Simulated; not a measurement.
# Rh2Cr4O8, a composed functional: a self-consistent calculation at fixed positions

Program: an electronic-structure code (development build), plane waves with its own PAW datasets. The cell is a known structure type with other elements put in, at an estimated volume. It was generated, and needn't be a real material.

## Input

Lengths are in Å, energies in eV and positions fractional. Keys for the starting density, mixing and convergence are left out.

```yaml
crystal:
  lattice:
    - [0.0, 4.202042, 4.202042]
    - [4.202042, 0.0, 4.202042]
    - [4.202042, 4.202042, 0.0]
  atoms:
    - { symbol: Rh, position: [0.125, 0.125, 0.125] }
    - { symbol: Rh, position: [0.875, 0.875, 0.875] }
    - { symbol: Cr, position: [0.5, 0.5, 0.5] }
    - { symbol: Cr, position: [0.0, 0.5, 0.5] }
    - { symbol: Cr, position: [0.5, 0.5, 0.0] }
    - { symbol: Cr, position: [0.5, 0.0, 0.5] }
    - { symbol: O, position: [0.261, 0.261, 0.261] }
    - { symbol: O, position: [0.283, 0.739, 0.739] }
    - { symbol: O, position: [0.261, 0.261, 0.717] }
    - { symbol: O, position: [0.739, 0.283, 0.739] }
    - { symbol: O, position: [0.717, 0.261, 0.261] }
    - { symbol: O, position: [0.739, 0.739, 0.739] }
    - { symbol: O, position: [0.261, 0.717, 0.261] }
    - { symbol: O, position: [0.739, 0.739, 0.283] }
kpoints:
  mp_grid: { grid: [4, 4, 4], shift: [0.0, 0.0, 0.0] }
magnetization:
  spin_polarized: false
scf:
  occupations: { method: fermi_dirac }
  lower_state_search: "off"
hamiltonian:
  pseudopotentials: { kind: paw }
  xc:
    exchange: { pbe: { weight: 1.0, kappa: 0.47, mu: 0.1471 } }
    correlation: pbe
basis:
  ecutwfc: 420
```

## Result

- Free energy: -30569.0528 eV per cell, -2183.5038 eV per atom (its zero depends on the PAW datasets)
- Energy extrapolated to zero smearing: -30568.7908 eV per cell
- Valence electrons: 138
- k-points at the start of the run: 8
- Spin: not polarised

Electrons near each atom are the smooth valence density's integral over a sphere (radii in Å: Rh 1.40, Cr 1.40, O 0.95). The spheres may overlap, only waves up to 11 Å⁻¹ are summed, and the values aren't ionic charges.

| Atom | Electrons |
|---|---|
| Rh 1 | 16.55 |
| Rh 2 | 16.55 |
| Cr 3 | 14.03 |
| Cr 4 | 14.03 |
| Cr 5 | 14.03 |
| Cr 6 | 14.03 |
| O 7 | 5.69 |
| O 8 | 5.69 |
| O 9 | 5.69 |
| O 10 | 5.69 |
| O 11 | 5.69 |
| O 12 | 5.69 |
| O 13 | 5.69 |
| O 14 | 5.69 |

Long-wave Fourier components of the smooth valence density, as its integral over the cell times exp(-iG·r), in electrons:

| h k l | d, Å | Re | Im |
|---|---|---|---|
| 0 0 1 | 4.852 | -8.00 | 0.00 |
| 0 1 0 | 4.852 | -8.00 | 0.00 |
| 1 0 0 | 4.852 | -8.00 | 0.00 |
| 1 1 1 | 4.852 | 8.00 | 0.00 |
| 0 1 -1 | 2.971 | 21.7 | 0.00 |
| 1 0 -1 | 2.971 | 21.7 | 0.00 |
| 1 1 2 | 2.971 | -21.7 | 0.00 |
| 1 -1 0 | 2.971 | 21.7 | 0.00 |
| 1 2 1 | 2.971 | -21.7 | 0.00 |
| 2 1 1 | 2.971 | -21.7 | 0.00 |
| 0 1 2 | 2.534 | -28.2 | 0.00 |
| 0 2 1 | 2.534 | -28.2 | 0.00 |
| 1 0 2 | 2.534 | -28.2 | 0.00 |
| 1 1 -1 | 2.534 | 28.2 | 0.00 |

This state isn't known to be the ground state.
